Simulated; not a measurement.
# B2GdRh3, PBE: a self-consistent calculation at fixed positions

Program: an electronic-structure code (development build), plane waves with its own PAW datasets. The cell matches entry 1510706 of the Crystallography Open Database, at 1.008 times its volume per atom.

## Input

Lengths are in Å, energies in eV and positions fractional. Keys for the starting density, mixing and convergence are left out.

```yaml
crystal:
  lattice:
    - [5.41747221, 0.0, 0.0]
    - [-2.7087361, 4.69167331, 0.0]
    - [0.0, 0.0, 3.12033565]
  atoms:
    - { symbol: B, position: [0.3333, 0.6667, 0.0] }
    - { symbol: B, position: [0.6666, 0.3333, 0.0] }
    - { symbol: Gd, position: [0.0, 0.0, 0.0] }
    - { symbol: Rh, position: [0.5, 0.0, 0.5] }
    - { symbol: Rh, position: [0.5, 0.5, 0.5] }
    - { symbol: Rh, position: [0.0, 0.5, 0.5] }
kpoints:
  mp_grid: { grid: [4, 4, 6], shift: [0.0, 0.0, 0.5] }
magnetization:
  spin_polarized: true
scf:
  occupations: { method: fermi_dirac }
hamiltonian:
  pseudopotentials: { kind: paw }
  xc: pbe
basis:
  ecutwfc: 420
```

## Result

- Free energy: -28856.9641 eV per cell, -4809.4940 eV per atom (its zero depends on the PAW datasets)
- Energy extrapolated to zero smearing: -28856.9207 eV per cell
- Valence electrons: 75
- k-points at the start of the run: 21
- Spin: collinear
- Total spin moment of the cell: about 7.0 μB

Electrons near each atom are the smooth valence density's integral over a sphere (radii in Å: B 1.15, Gd 1.40, Rh 1.40). The spheres may overlap, only waves up to 11 Å⁻¹ are summed, and the values aren't ionic charges. The spin moments are the program's own, from other spheres that don't overlap.

| Atom | Electrons | Spin moment, μB |
|---|---|---|
| B 1 | 3.00 | -0.01 |
| B 2 | 3.00 | -0.01 |
| Gd 3 | 15.81 | 6.97 |
| Rh 4 | 16.64 | -0.01 |
| Rh 5 | 16.64 | -0.01 |
| Rh 6 | 16.64 | -0.01 |

Long-wave Fourier components of the smooth valence density, as its integral over the cell times exp(-iG·r), in electrons:

| h k l | d, Å | Re | Im |
|---|---|---|---|
| 0 1 0 | 4.692 | -2.15 | 0.00 |
| 1 0 0 | 4.692 | -2.15 | 0.00 |
| 1 -1 0 | 4.692 | -2.15 | 0.00 |
| 0 0 1 | 3.120 | -19.5 | 0.00 |
| 1 -2 0 | 2.709 | 1.79 | 0.00 |
| 1 1 0 | 2.709 | 1.79 | 0.00 |
| 2 -1 0 | 2.709 | 1.79 | 0.00 |
| 0 1 1 | 2.598 | 17.4 | 0.00 |
| 0 1 -1 | 2.598 | 17.4 | 0.00 |
| 1 0 1 | 2.598 | 17.4 | 0.00 |
| 1 0 -1 | 2.598 | 17.4 | 0.00 |
| 1 -1 1 | 2.598 | 17.4 | 0.00 |
| 1 -1 -1 | 2.598 | 17.4 | 0.00 |
| 0 2 0 | 2.346 | 32.1 | 0.00 |

This state isn't known to be the ground state.
